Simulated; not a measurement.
# Au2Sb4Tm2, a composed functional +U: a self-consistent calculation at fixed positions

Program: an electronic-structure code (development build), plane waves with its own PAW datasets. The cell is a known structure type with other elements put in, at an estimated volume. It was generated, and needn't be a real material.

## Input

Lengths are in Å, energies in eV and positions fractional. Keys for the starting density, mixing and convergence are left out.

```yaml
crystal:
  lattice:
    - [4.62797031, 0.0, 0.0]
    - [2.31398565, -5.46342115, 0.0]
    - [0.0, 0.0, -7.66625014]
  atoms:
    - { symbol: Au, position: [0.78901, 0.42198, 0.75] }
    - { symbol: Au, position: [0.21099, 0.57802, 0.25] }
    - { symbol: Sb, position: [0.36479, 0.27042, 0.94911] }
    - { symbol: Sb, position: [0.63521, 0.72958, 0.44911] }
    - { symbol: Sb, position: [0.63521, 0.72958, 0.05089] }
    - { symbol: Sb, position: [0.36479, 0.27042, 0.55089] }
    - { symbol: Tm, position: [0.07562, 0.84876, 0.75] }
    - { symbol: Tm, position: [0.92438, 0.15124, 0.25] }
kpoints:
  mp_grid: { grid: [4, 4, 3], shift: [0.0, 0.5, 0.0] }
magnetization:
  spin_polarized: false
scf:
  occupations: { method: fermi_dirac }
hamiltonian:
  pseudopotentials: { kind: paw }
  xc: { exchange: { rpw86: 0.35, b88: 0.65 }, correlation: lyp }
  hubbard:
    projectors: all-electron-ortho-atomic
    sites: [{ species: Tm, l: f, u_eff: 6.33 }]
basis:
  ecutwfc: 420
```

## Result

- Free energy: -78315.9739 eV per cell, -9789.4967 eV per atom (its zero depends on the PAW datasets)
- Energy extrapolated to zero smearing: -78315.7774 eV per cell
- Valence electrons: 144
- k-points at the start of the run: 12
- Spin: not polarised

Electrons near each atom are the smooth valence density's integral over a sphere (radii in Å: Au 1.40, Sb 1.40, Tm 1.40). The spheres may overlap, only waves up to 11 Å⁻¹ are summed, and the values aren't ionic charges.

| Atom | Electrons |
|---|---|
| Au 1 | 17.99 |
| Au 2 | 17.99 |
| Sb 3 | 13.19 |
| Sb 4 | 13.19 |
| Sb 5 | 13.19 |
| Sb 6 | 13.19 |
| Tm 7 | 20.87 |
| Tm 8 | 20.87 |

Eigenvalues of the Hubbard occupation matrices (for one spin):

- Tm 7 4f: 0.41 1.00 1.00 1.00 1.00 1.00 1.00
- Tm 8 4f: 0.41 1.00 1.00 1.00 1.00 1.00 1.00

Long-wave Fourier components of the smooth valence density, as its integral over the cell times exp(-iG·r), in electrons:

| h k l | d, Å | Re | Im |
|---|---|---|---|
| 0 1 0 | 5.463 | -11.8 | 0.00 |
| 0 1 1 | 4.449 | -2.13 | 0.00 |
| 0 1 -1 | 4.449 | 2.13 | 0.00 |
| 1 0 0 | 4.261 | 10.4 | 0.00 |
| 1 1 0 | 4.261 | 10.4 | 0.00 |
| 0 0 2 | 3.833 | -29.6 | 0.00 |
| 1 0 1 | 3.725 | -0.83 | 0.00 |
| 1 0 -1 | 3.725 | 0.83 | 0.00 |
| 1 1 1 | 3.725 | 0.83 | 0.00 |
| 1 1 -1 | 3.725 | -0.83 | 0.00 |
| 0 1 2 | 3.138 | -1.05 | 0.00 |
| 0 1 -2 | 3.138 | -1.05 | 0.00 |
| 1 -1 0 | 2.862 | 17.7 | 0.00 |
| 1 2 0 | 2.862 | 17.7 | 0.00 |

This state isn't known to be the ground state.
